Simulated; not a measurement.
# Rh6Ti8, RPBE: a self-consistent calculation at fixed positions

Program: an electronic-structure code (development build), plane waves with its own PAW datasets. The cell is a known structure type with other elements put in, at an estimated volume. It was generated, and needn't be a real material.

## Input

Lengths are in Å, energies in eV and positions fractional. Keys for the starting density, mixing and convergence are left out.

```yaml
crystal:
  lattice:
    - [-3.587052, 3.587052, 3.587052]
    - [3.587052, -3.587052, 3.587052]
    - [3.587052, 3.587052, -3.587052]
  atoms:
    - { symbol: Rh, position: [0.25, 0.625, 0.375] }
    - { symbol: Rh, position: [0.375, 0.25, 0.625] }
    - { symbol: Rh, position: [0.75, 0.875, 0.125] }
    - { symbol: Rh, position: [0.125, 0.75, 0.875] }
    - { symbol: Rh, position: [0.625, 0.375, 0.25] }
    - { symbol: Rh, position: [0.875, 0.125, 0.75] }
    - { symbol: Ti, position: [0.148, 0.148, 0.148] }
    - { symbol: Ti, position: [0.852, 0.5, 0.0] }
    - { symbol: Ti, position: [0.5, 0.0, 0.352] }
    - { symbol: Ti, position: [0.0, 0.852, 0.5] }
    - { symbol: Ti, position: [0.352, 0.5, 0.0] }
    - { symbol: Ti, position: [0.648, 0.648, 0.648] }
    - { symbol: Ti, position: [0.0, 0.352, 0.5] }
    - { symbol: Ti, position: [0.5, 0.0, 0.852] }
kpoints:
  mp_grid: { grid: [4, 4, 4], shift: [0.5, 0.5, 0.5] }
magnetization:
  spin_polarized: false
scf:
  occupations: { method: fermi_dirac }
  lower_state_search: "off"
hamiltonian:
  pseudopotentials: { kind: paw }
  xc: rpbe
basis:
  ecutwfc: 420
```

## Result

- Free energy: -58493.8572 eV per cell, -4178.1327 eV per atom (its zero depends on the PAW datasets)
- Energy extrapolated to zero smearing: -58493.5679 eV per cell
- Valence electrons: 198
- k-points at the start of the run: 6
- Spin: not polarised

Electrons near each atom are the smooth valence density's integral over a sphere (radii in Å: Rh 1.40, Ti 1.40). The spheres may overlap, only waves up to 11 Å⁻¹ are summed, and the values aren't ionic charges.

| Atom | Electrons |
|---|---|
| Rh 1 | 16.92 |
| Rh 2 | 16.92 |
| Rh 3 | 16.92 |
| Rh 4 | 16.92 |
| Rh 5 | 16.92 |
| Rh 6 | 16.92 |
| Ti 7 | 11.63 |
| Ti 8 | 11.63 |
| Ti 9 | 11.63 |
| Ti 10 | 11.63 |
| Ti 11 | 11.63 |
| Ti 12 | 11.63 |
| Ti 13 | 11.63 |
| Ti 14 | 11.63 |

Long-wave Fourier components of the smooth valence density, as its integral over the cell times exp(-iG·r), in electrons:

| h k l | d, Å | Re | Im |
|---|---|---|---|
| 1 0 -2 | 2.929 | -2.55 | -16.0 |
| 1 1 -2 | 2.929 | -2.55 | -16.0 |
| 1 -2 0 | 2.929 | 2.55 | 16.0 |
| 1 -2 1 | 2.929 | -2.55 | -16.0 |
| 2 0 -1 | 2.929 | 2.55 | -16.0 |
| 2 -1 0 | 2.929 | -2.55 | 16.0 |
| 2 -1 -1 | 2.929 | -2.55 | 16.0 |
| 0 1 1 | 2.929 | 2.55 | 16.0 |
| 0 1 -2 | 2.929 | 2.55 | 16.0 |
| 0 2 -1 | 2.929 | -2.55 | 16.0 |
| 1 0 1 | 2.929 | 2.55 | 16.0 |
| 1 1 0 | 2.929 | 2.55 | 16.0 |
| 0 0 2 | 2.536 | -0.21 | 0.00 |
| 0 2 0 | 2.536 | -0.21 | 0.00 |

This state isn't known to be the ground state.
